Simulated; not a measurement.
# Cu2O4Ag2, PBE +U with spin-orbit coupling: a self-consistent calculation at fixed positions

Program: an electronic-structure code (development build), plane waves with its own PAW datasets. The cell matches entry 3000419 of the Crystallography Open Database, at 1.035 times its volume per atom.

## Input

Lengths are in Å, energies in eV and positions fractional. Keys for the starting density, mixing and convergence are left out.

```yaml
crystal:
  lattice:
    - [3.07448033, 0.0, 0.0]
    - [-1.53724016, 2.66257685, 0.0]
    - [0.0, 0.0, 12.53971163]
  atoms:
    - { symbol: Cu, position: [0.0, 0.0, 0.0], spin: 1, spin_axis: [0.0, 0.0, 1.0] }
    - { symbol: Cu, position: [0.0, 0.0, 0.5], spin: 1, spin_axis: [0.0, 0.0, 1.0] }
    - { symbol: O, position: [0.33333, 0.66667, 0.08333] }
    - { symbol: O, position: [0.66667, 0.33333, 0.58333] }
    - { symbol: O, position: [0.33333, 0.66667, 0.41667] }
    - { symbol: O, position: [0.66667, 0.33333, 0.91667] }
    - { symbol: Ag, position: [0.33333, 0.66667, 0.25] }
    - { symbol: Ag, position: [0.66667, 0.33333, 0.75] }
kpoints:
  mp_grid: { grid: [7, 7, 2], shift: [0.0, 0.0, 0.5] }
magnetization:
  noncollinear: true
  spin_orbit: true
scf:
  occupations: { method: fermi_dirac }
hamiltonian:
  pseudopotentials: { kind: paw_fr }
  xc: pbe
  hubbard:
    projectors: all-electron-ortho-atomic
    sites: [{ species: Cu, l: d, u: 2.46, j: 0.69 }]
basis:
  ecutwfc: 420
```

## Result

- Free energy: -30698.3640 eV per cell, -3837.2955 eV per atom (its zero depends on the PAW datasets)
- Energy extrapolated to zero smearing: -30698.3153 eV per cell
- Valence electrons: 100
- k-points at the start of the run: 8
- Spin: spinor wavefunctions
- Total spin moment of the cell: about (0.0, 0.0, 3.5) μB

Electrons near each atom are the smooth valence density's integral over a sphere (radii in Å: Cu 1.40, O 0.95, Ag 1.40). The spheres may overlap, only waves up to 11 Å⁻¹ are summed, and the values aren't ionic charges. The spin moments are the program's own, under a smooth weight round each atom that overlaps its neighbours', so an atom can show some of a neighbour's spin and they needn't add up to the total.

| Atom | Electrons | Spin moment (x, y, z), μB |
|---|---|---|
| Cu 1 | 18.82 | 0.00, 0.00, 0.84 |
| Cu 2 | 18.82 | 0.00, 0.00, 0.84 |
| O 3 | 5.58 | 0.00, 0.00, 0.46 |
| O 4 | 5.58 | 0.00, 0.00, 0.46 |
| O 5 | 5.58 | 0.00, 0.00, 0.46 |
| O 6 | 5.58 | 0.00, 0.00, 0.46 |
| Ag 7 | 18.10 | 0.00, 0.00, 0.08 |
| Ag 8 | 18.10 | 0.00, 0.00, 0.08 |

Eigenvalues of the Hubbard occupation matrices (spin and orbital together):

- Cu 1 3d: 0.62 0.62 0.98 0.98 0.99 0.99 0.99 1.00 1.00 1.00
- Cu 2 3d: 0.62 0.62 0.98 0.98 0.99 0.99 0.99 1.00 1.00 1.00

Long-wave Fourier components of the smooth valence density, as the integral over the cell of the density times exp(-iG·r), in electrons:

| h k l | d, Å | Re | Im |
|---|---|---|---|
| 0 0 2 | 6.270 | 12.4 | 0.00 |
| 0 0 4 | 3.135 | 46.2 | 0.00 |
| 1 0 0 | 2.663 | 7.67 | 0.00 |
| 0 1 0 | 2.663 | 7.67 | 0.00 |
| 1 -1 0 | 2.663 | 7.67 | 0.00 |
| 1 0 1 | 2.604 | -26.3 | 0.00 |
| 1 0 -1 | 2.604 | 26.3 | 0.00 |
| 0 1 1 | 2.604 | 26.3 | 0.00 |
| 0 1 -1 | 2.604 | -26.3 | 0.00 |
| 1 -1 1 | 2.604 | 26.3 | 0.00 |
| 1 -1 -1 | 2.604 | -26.3 | 0.00 |
| 1 0 2 | 2.451 | 32.8 | 0.00 |
| 1 0 -2 | 2.451 | 32.8 | 0.00 |
| 0 1 2 | 2.451 | 32.8 | 0.00 |

This state isn't known to be the ground state.
